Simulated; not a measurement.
# CaMgZnSb2, r2SCAN: a self-consistent calculation at fixed positions

Program: an electronic-structure code (development build), plane waves with its own PAW datasets. The cell is a crystal's, with a point defect. It was generated, and needn't be a real material.

## Input

Lengths are in Å, energies in eV and positions fractional. Keys for the starting density, mixing and convergence are left out.

```yaml
crystal:
  lattice:
    - [4.580629, -0.011752, 0.042414]
    - [-2.300492, 4.012523, -0.085422]
    - [0.068991, -0.120611, 7.525426]
  atoms:
    - { symbol: Ca, position: [0.998281, 0.046274, 0.026435] }
    - { symbol: Mg, position: [0.274349, 0.594237, 0.61762] }
    - { symbol: Zn, position: [0.676225, 0.318136, 0.362666] }
    - { symbol: Sb, position: [0.329082, 0.707936, 0.220631] }
    - { symbol: Sb, position: [0.705846, 0.322334, 0.759854] }
kpoints:
  mp_grid: { grid: [5, 5, 3], shift: [0.5, 0.5, 0.5] }
magnetization:
  spin_polarized: false
scf:
  occupations: { method: fermi_dirac }
  lower_state_search: "off"
hamiltonian:
  pseudopotentials: { kind: paw }
  xc: r2scan
basis:
  ecutwfc: 500
```

## Result

- Free energy: -20074.7109 eV per cell, -4014.9422 eV per atom (its zero depends on the PAW datasets)
- Energy extrapolated to zero smearing: -20074.7099 eV per cell
- Valence electrons: 62
- k-points at the start of the run: 38
- Spin: not polarised

Electrons near each atom are the smooth valence density's integral over a sphere (radii in Å: Ca 1.40, Mg 1.40, Zn 1.40, Sb 1.40). The spheres may overlap, only waves up to 11 Å⁻¹ are summed, and the values aren't ionic charges.

| Atom | Electrons |
|---|---|
| Ca 1 | 8.41 |
| Mg 2 | 8.89 |
| Zn 3 | 11.03 |
| Sb 4 | 13.28 |
| Sb 5 | 13.28 |

Long-wave Fourier components of the smooth valence density, as its integral over the cell times exp(-iG·r), in electrons:

| h k l | d, Å | Re | Im |
|---|---|---|---|
| 0 0 1 | 7.522 | -2.06 | -3.45 |
| 0 1 0 | 4.005 | -11.7 | -5.54 |
| 1 -1 0 | 3.984 | -18.9 | 1.92 |
| 1 0 0 | 3.968 | -6.85 | 1.81 |
| 0 0 2 | 3.761 | -14.9 | -3.08 |
| 0 1 -1 | 3.583 | 2.94 | 5.98 |
| 1 -1 1 | 3.568 | 14.2 | 3.20 |
| 1 0 1 | 3.510 | 1.37 | 2.48 |
| 1 0 -1 | 3.510 | 15.8 | -4.09 |
| 0 1 1 | 3.489 | 21.3 | -2.39 |
| 1 -1 -1 | 3.475 | 6.30 | 1.43 |
| 0 1 -2 | 2.786 | -3.96 | -1.05 |
| 1 -1 2 | 2.779 | 32.6 | 0.82 |
| 1 0 2 | 2.730 | -6.08 | -5.84 |

This state isn't known to be the ground state.
